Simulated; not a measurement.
# SrF6Mn, r2SCAN with spin-orbit coupling: a self-consistent calculation at fixed positions

Program: an electronic-structure code (development build), plane waves with its own PAW datasets. The cell is a known structure type with other elements put in, at an estimated volume. It was generated, and needn't be a real material.

## Input

Lengths are in Å, energies in eV and positions fractional. Keys for the starting density, mixing and convergence are left out.

```yaml
crystal:
  lattice:
    - [3.578416, 2.065998, 2.303062]
    - [-3.578416, 2.065998, 2.303062]
    - [0.0, -4.131996, 2.303062]
  atoms:
    - { symbol: Sr, position: [0.5, 0.5, 0.5] }
    - { symbol: F, position: [0.263, 0.888, 0.263] }
    - { symbol: F, position: [0.263, 0.263, 0.888] }
    - { symbol: F, position: [0.888, 0.263, 0.263] }
    - { symbol: F, position: [0.737, 0.112, 0.737] }
    - { symbol: F, position: [0.112, 0.737, 0.737] }
    - { symbol: F, position: [0.737, 0.737, 0.112] }
    - { symbol: Mn, position: [0.0, 0.0, 0.0], spin: 4.5, spin_axis: [0.0, -0.87348, 0.48686] }
kpoints:
  mp_grid: { grid: [4, 4, 4], shift: [0.5, 0.5, 0.5] }
magnetization:
  noncollinear: true
  spin_orbit: true
scf:
  occupations: { method: fermi_dirac }
hamiltonian:
  pseudopotentials: { kind: paw_fr }
  xc: r2scan
basis:
  ecutwfc: 500
```

## Result

- Free energy: -12320.6162 eV per cell, -1540.0770 eV per atom (its zero depends on the PAW datasets)
- Energy extrapolated to zero smearing: -12320.6162 eV per cell
- Valence electrons: 67
- k-points at the start of the run: 20
- Spin: spinor wavefunctions
- Total spin moment of the cell: about (0.0, -2.6, 1.5) μB

Electrons near each atom are the smooth valence density's integral over a sphere (radii in Å: Sr 1.40, F 0.96, Mn 1.40). The spheres may overlap, only waves up to 11 Å⁻¹ are summed, and the values aren't ionic charges. The spin moments are the program's own, under a smooth weight round each atom that overlaps its neighbours', so an atom can show some of a neighbour's spin and they needn't add up to the total.

| Atom | Electrons | Spin moment (x, y, z), μB |
|---|---|---|
| Sr 1 | 7.90 | 0.00, 0.00, 0.00 |
| F 2 | 6.75 | 0.00, -0.20, 0.11 |
| F 3 | 6.75 | 0.00, -0.20, 0.11 |
| F 4 | 6.75 | 0.00, -0.20, 0.11 |
| F 5 | 6.75 | 0.00, -0.20, 0.11 |
| F 6 | 6.75 | 0.00, -0.20, 0.11 |
| F 7 | 6.75 | 0.00, -0.20, 0.11 |
| Mn 8 | 16.35 | 0.00, -2.29, 1.27 |

Long-wave Fourier components of the smooth valence density, as the integral over the cell of the density times exp(-iG·r), in electrons:

| h k l | d, Å | Re | Im |
|---|---|---|---|
| 1 0 0 | 4.614 | 13.2 | 0.00 |
| 0 1 0 | 4.614 | 13.2 | 0.00 |
| 0 0 1 | 4.614 | 13.2 | 0.00 |
| 1 -1 0 | 3.578 | 11.5 | 0.00 |
| 1 0 -1 | 3.578 | 11.5 | 0.00 |
| 0 1 -1 | 3.578 | 11.5 | 0.00 |
| 0 1 1 | 3.018 | 16.7 | 0.00 |
| 1 0 1 | 3.018 | 16.7 | 0.00 |
| 1 1 0 | 3.018 | 16.7 | 0.00 |
| 1 -1 1 | 2.828 | 14.7 | 0.00 |
| 1 -1 -1 | 2.828 | 14.7 | 0.00 |
| 1 1 -1 | 2.828 | 14.7 | 0.00 |
| 2 0 0 | 2.307 | -5.01 | 0.00 |
| 0 2 0 | 2.307 | -5.01 | 0.00 |

This state isn't known to be the ground state.
